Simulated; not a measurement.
# Ru4Tm2Ge4Si, PBE: a self-consistent calculation at fixed positions

Program: an electronic-structure code (development build), plane waves with its own PAW datasets. The cell is a crystal's, with a point defect. It was generated, and needn't be a real material.

## Input

Lengths are in Å, energies in eV and positions fractional. Keys for the starting density, mixing and convergence are left out.

```yaml
crystal:
  lattice:
    - [-2.021617, 6.521786, 5.236232]
    - [4.119711, 0.002108, 0.029975]
    - [2.025832, 2.14674, -5.19958]
  atoms:
    - { symbol: Ru, position: [0.380431, 0.253452, 0.85335] }
    - { symbol: Ru, position: [0.879425, 0.256375, 0.381335] }
    - { symbol: Ru, position: [0.111846, 0.741027, 0.595866] }
    - { symbol: Ru, position: [0.610198, 0.732704, 0.140169] }
    - { symbol: Tm, position: [0.006674, 0.007512, 0.030406] }
    - { symbol: Tm, position: [0.509421, 0.014922, 0.536462] }
    - { symbol: Ge, position: [0.159774, 0.34772, 0.445589] }
    - { symbol: Ge, position: [0.690708, 0.387373, 0.973771] }
    - { symbol: Ge, position: [0.305681, 0.603995, 0.037665] }
    - { symbol: Ge, position: [0.814341, 0.605996, 0.544739] }
    - { symbol: Si, position: [0.759194, 0.795024, 0.725364] }
kpoints:
  mp_grid: { grid: [3, 5, 4], shift: [0.5, 0.5, 0.5] }
magnetization:
  spin_polarized: false
scf:
  occupations: { method: fermi_dirac }
  lower_state_search: "off"
hamiltonian:
  pseudopotentials: { kind: paw }
  xc: pbe
basis:
  ecutwfc: 420
```

## Result

- Free energy: -67148.4017 eV per cell, -6104.4002 eV per atom (its zero depends on the PAW datasets)
- Energy extrapolated to zero smearing: -67148.0050 eV per cell
- Valence electrons: 170
- k-points at the start of the run: 30
- Spin: not polarised

Electrons near each atom are the smooth valence density's integral over a sphere (radii in Å: Ru 1.40, Tm 1.40, Ge 1.40, Si 1.40). The spheres may overlap, only waves up to 11 Å⁻¹ are summed, and the values aren't ionic charges.

| Atom | Electrons |
|---|---|
| Ru 1 | 15.27 |
| Ru 2 | 15.61 |
| Ru 3 | 15.43 |
| Ru 4 | 15.32 |
| Tm 5 | 20.97 |
| Tm 6 | 21.05 |
| Ge 7 | 13.71 |
| Ge 8 | 13.90 |
| Ge 9 | 13.26 |
| Ge 10 | 14.28 |
| Si 11 | 5.46 |

Long-wave Fourier components of the smooth valence density, as its integral over the cell times exp(-iG·r), in electrons:

| h k l | d, Å | Re | Im |
|---|---|---|---|
| 1 0 0 | 8.030 | 2.98 | 4.58 |
| 0 0 1 | 5.407 | -3.92 | 0.75 |
| 1 0 -1 | 5.223 | -19.7 | 6.30 |
| 2 0 0 | 4.015 | 10.6 | -5.57 |
| 1 0 1 | 3.991 | 2.57 | -11.4 |
| 0 1 0 | 3.851 | 1.50 | -3.30 |
| 1 -1 -1 | 3.814 | 10.8 | 7.14 |
| 2 0 -1 | 3.776 | 2.19 | 4.08 |
| 1 -1 0 | 3.667 | 2.08 | -1.00 |
| 0 1 1 | 3.654 | -2.34 | 3.42 |
| 1 1 0 | 3.305 | -2.42 | -2.71 |
| 2 -1 -1 | 3.268 | 5.20 | -0.22 |
| 1 1 1 | 2.987 | 28.5 | -10.3 |
| 2 -1 0 | 2.985 | 31.1 | -0.78 |

This state isn't known to be the ground state.
